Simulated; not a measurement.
# Mn2Cl7Rb3, PBE: a self-consistent calculation at fixed positions

Program: an electronic-structure code (development build), plane waves with its own PAW datasets. The cell is disordered. It was generated, and needn't be a real material.

## Input

Lengths are in Å, energies in eV and positions fractional. Keys for the starting density, mixing and convergence are left out.

```yaml
crystal:
  lattice:
    - [8.396393, -1.756082, 1.319713]
    - [-0.490393, 6.303614, 0.528052]
    - [-1.075244, 0.928105, 7.043439]
  atoms:
    - { symbol: Mn, position: [0.459454, 0.008621, 0.909645] }
    - { symbol: Mn, position: [0.121633, 0.939713, 0.72728] }
    - { symbol: Cl, position: [0.954845, 0.353055, 0.271332] }
    - { symbol: Cl, position: [0.604621, 0.63464, 0.016996] }
    - { symbol: Cl, position: [0.730696, 0.393345, 0.842685] }
    - { symbol: Cl, position: [0.857358, 0.07099, 0.980205] }
    - { symbol: Cl, position: [0.954018, 0.480279, 0.585868] }
    - { symbol: Cl, position: [0.327019, 0.797436, 0.506643] }
    - { symbol: Cl, position: [0.90508, 0.680838, 0.024646] }
    - { symbol: Rb, position: [0.724573, 0.919394, 0.574507] }
    - { symbol: Rb, position: [0.437982, 0.352391, 0.442216] }
    - { symbol: Rb, position: [0.22355, 0.427399, 0.923239] }
kpoints:
  mp_grid: { grid: [2, 3, 3], shift: [0.0, 0.0, 0.5] }
magnetization:
  spin_polarized: false
scf:
  occupations: { method: fermi_dirac }
  lower_state_search: "off"
hamiltonian:
  pseudopotentials: { kind: paw }
  xc: pbe
basis:
  ecutwfc: 420
```

## Result

- Free energy: -25152.9617 eV per cell, -2096.0801 eV per atom (its zero depends on the PAW datasets)
- Energy extrapolated to zero smearing: -25152.4825 eV per cell
- Valence electrons: 106
- k-points at the start of the run: 10
- Spin: not polarised

Electrons near each atom are the smooth valence density's integral over a sphere (radii in Å: Mn 1.40, Cl 1.28, Rb 1.40). The spheres may overlap, only waves up to 11 Å⁻¹ are summed, and the values aren't ionic charges.

| Atom | Electrons |
|---|---|
| Mn 1 | 13.73 |
| Mn 2 | 13.73 |
| Cl 3 | 6.13 |
| Cl 4 | 6.18 |
| Cl 5 | 6.13 |
| Cl 6 | 6.10 |
| Cl 7 | 6.12 |
| Cl 8 | 6.15 |
| Cl 9 | 6.11 |
| Rb 10 | 7.45 |
| Rb 11 | 7.45 |
| Rb 12 | 7.46 |

Long-wave Fourier components of the smooth valence density, as the integral over the cell of the density times exp(-iG·r), in electrons:

| h k l | d, Å | Re | Im |
|---|---|---|---|
| 1 0 0 | 8.367 | 2.24 | 0.53 |
| 0 0 1 | 7.002 | 12.2 | 26.9 |
| 0 1 0 | 5.966 | 7.99 | 2.78 |
| 1 -1 0 | 5.611 | -8.26 | -6.77 |
| 1 0 1 | 5.475 | 2.79 | 8.16 |
| 1 0 -1 | 5.270 | -10.4 | 5.09 |
| 0 1 1 | 5.144 | -3.39 | 17.3 |
| 1 -1 -1 | 4.835 | -12.8 | 2.29 |
| 1 1 0 | 4.344 | -4.85 | -6.20 |
| 2 0 0 | 4.183 | 7.02 | 7.03 |
| 0 1 -1 | 4.110 | 8.53 | -18.2 |
| 1 1 1 | 4.037 | -6.70 | 1.64 |
| 1 -1 1 | 4.031 | 12.0 | -3.51 |
| 2 -1 0 | 3.953 | -4.98 | 0.32 |

This state isn't known to be the ground state. Spin polarisation was switched off, and a magnetic state may lie much lower.
